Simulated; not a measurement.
# Se4Cu2Al2, r2SCAN with spin-orbit coupling: a self-consistent calculation at fixed positions

Program: an electronic-structure code (development build), plane waves with its own PAW datasets. The cell is a crystal's, with a point defect. It was generated, and needn't be a real material. It carries a charge of +1 e.

## Input

Lengths are in Å, energies in eV and positions fractional. Keys for the starting density, mixing and convergence are left out.

```yaml
crystal:
  lattice:
    - [-0.006858, 5.57783, -0.006403]
    - [5.57231, -0.006858, 0.004246]
    - [2.778598, 2.791712, -5.422894]
  atoms:
    - { symbol: Se, position: [0.383034, 0.390115, 0.749462] }
    - { symbol: Se, position: [0.615612, 0.137363, 0.250242] }
    - { symbol: Se, position: [0.872406, 0.876974, 0.751878] }
    - { symbol: Cu, position: [0.136699, 0.628778, 0.24718], spin: 1, spin_axis: [0.41457, 0.41652, -0.8091] }
    - { symbol: Cu, position: [0.006317, 0.995072, 0.007172], spin: 1, spin_axis: [0.41457, 0.41652, -0.8091] }
    - { symbol: Se, position: [0.755204, 0.258961, 0.492353] }
    - { symbol: Al, position: [0.503534, 0.493496, 0.006725] }
    - { symbol: Al, position: [0.25933, 0.757239, 0.489667] }
kpoints:
  mp_grid: { grid: [4, 4, 4], shift: [0.0, 0.0, 0.5] }
magnetization:
  noncollinear: true
  spin_orbit: true
scf:
  occupations: { method: fermi_dirac }
hamiltonian:
  pseudopotentials: { kind: paw_fr }
  xc: r2scan
total_charge: 1
basis:
  ecutwfc: 500
```

## Result

- Free energy: -36246.6911 eV per cell, -4530.8364 eV per atom (its zero depends on the PAW datasets)
- Energy extrapolated to zero smearing: -36246.6322 eV per cell
- Valence electrons: 107
- k-points at the start of the run: 64
- Spin: spinor wavefunctions, with every site's spin moment under 0.01 μB

Electrons near each atom are the smooth valence density's integral over a sphere (radii in Å: Se 1.40, Cu 1.40, Al 1.40). The spheres may overlap, only waves up to 11 Å⁻¹ are summed, and the values aren't ionic charges.

| Atom | Electrons |
|---|---|
| Se 1 | 15.17 |
| Se 2 | 15.25 |
| Se 3 | 15.14 |
| Cu 4 | 18.57 |
| Cu 5 | 18.39 |
| Se 6 | 15.06 |
| Al 7 | 2.28 |
| Al 8 | 2.16 |

Long-wave Fourier components of the smooth valence density, as the integral over the cell of the density times exp(-iG·r), in electrons:

| h k l | d, Å | Re | Im |
|---|---|---|---|
| 0 0 1 | 5.422 | 3.90 | -5.07 |
| 1 0 1 | 4.965 | 11.4 | -15.0 |
| 0 1 0 | 4.959 | 11.1 | -8.56 |
| 1 0 0 | 4.955 | 16.2 | 8.00 |
| 0 1 1 | 4.953 | 16.7 | 14.3 |
| 1 -1 0 | 3.947 | 0.13 | -1.41 |
| 1 1 1 | 3.937 | 7.25 | -0.07 |
| 1 -1 1 | 3.195 | 25.5 | 48.0 |
| 1 -1 -1 | 3.187 | 28.7 | -49.4 |
| 1 1 2 | 3.187 | 24.2 | -50.1 |
| 1 1 0 | 3.185 | 30.5 | 47.4 |
| 1 0 2 | 3.037 | 12.0 | 11.8 |
| 0 1 -1 | 3.034 | 13.5 | 9.32 |
| 0 1 2 | 3.030 | 18.3 | -13.6 |

This state isn't known to be the ground state.
